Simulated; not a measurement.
# Sb4Se4, r2SCAN: a self-consistent calculation at fixed positions

Program: an electronic-structure code (development build), plane waves with its own PAW datasets. The cell is a known structure type with other elements put in, at an estimated volume. It was generated, and needn't be a real material.

## Input

Lengths are in Å, energies in eV and positions fractional. Keys for the starting density, mixing and convergence are left out.

```yaml
crystal:
  lattice:
    - [4.080724, 0.0, 0.0]
    - [0.0, 11.373632, 0.0]
    - [-0.062547, 0.0, 4.07222]
  atoms:
    - { symbol: Sb, position: [0.055, 0.1191, 0.962] }
    - { symbol: Sb, position: [0.445, 0.6191, 0.538] }
    - { symbol: Sb, position: [0.945, 0.8809, 0.038] }
    - { symbol: Sb, position: [0.555, 0.3809, 0.462] }
    - { symbol: Se, position: [0.019, 0.359, 0.999] }
    - { symbol: Se, position: [0.481, 0.859, 0.501] }
    - { symbol: Se, position: [0.981, 0.641, 0.001] }
    - { symbol: Se, position: [0.519, 0.141, 0.499] }
kpoints:
  mp_grid: { grid: [5, 2, 5], shift: [0.5, 0.5, 0.0] }
magnetization:
  spin_polarized: false
scf:
  occupations: { method: fermi_dirac }
  lower_state_search: "off"
hamiltonian:
  pseudopotentials: { kind: paw }
  xc: r2scan
basis:
  ecutwfc: 500
```

## Result

- Free energy: -47907.8699 eV per cell, -5988.4837 eV per atom (its zero depends on the PAW datasets)
- Energy extrapolated to zero smearing: -47907.8099 eV per cell
- Valence electrons: 124
- k-points at the start of the run: 13
- Spin: not polarised

Electrons near each atom are the smooth valence density's integral over a sphere (radii in Å: Sb 1.40, Se 1.40). The spheres may overlap, only waves up to 11 Å⁻¹ are summed, and the values aren't ionic charges.

| Atom | Electrons |
|---|---|
| Sb 1 | 13.08 |
| Sb 2 | 13.08 |
| Sb 3 | 13.08 |
| Sb 4 | 13.08 |
| Se 5 | 15.04 |
| Se 6 | 15.04 |
| Se 7 | 15.04 |
| Se 8 | 15.04 |

Long-wave Fourier components of the smooth valence density, as its integral over the cell times exp(-iG·r), in electrons:

| h k l | d, Å | Re | Im |
|---|---|---|---|
| 0 2 0 | 5.687 | -7.52 | 0.00 |
| 1 1 0 | 3.841 | -2.23 | 0.00 |
| 1 -1 0 | 3.841 | -2.23 | 0.00 |
| 0 1 1 | 3.834 | -1.54 | 0.00 |
| 0 1 -1 | 3.834 | -1.54 | 0.00 |
| 1 2 0 | 3.315 | -7.42 | 0.00 |
| 1 -2 0 | 3.315 | 7.42 | 0.00 |
| 0 2 1 | 3.311 | 8.63 | 0.00 |
| 0 2 -1 | 3.311 | -8.63 | 0.00 |
| 1 0 -1 | 2.905 | 71.2 | 0.00 |
| 1 0 1 | 2.860 | 75.8 | 0.00 |
| 0 4 0 | 2.843 | -71.9 | 0.00 |
| 1 1 -1 | 2.814 | -16.6 | 0.00 |
| 1 -1 -1 | 2.814 | 16.6 | 0.00 |

This state isn't known to be the ground state.
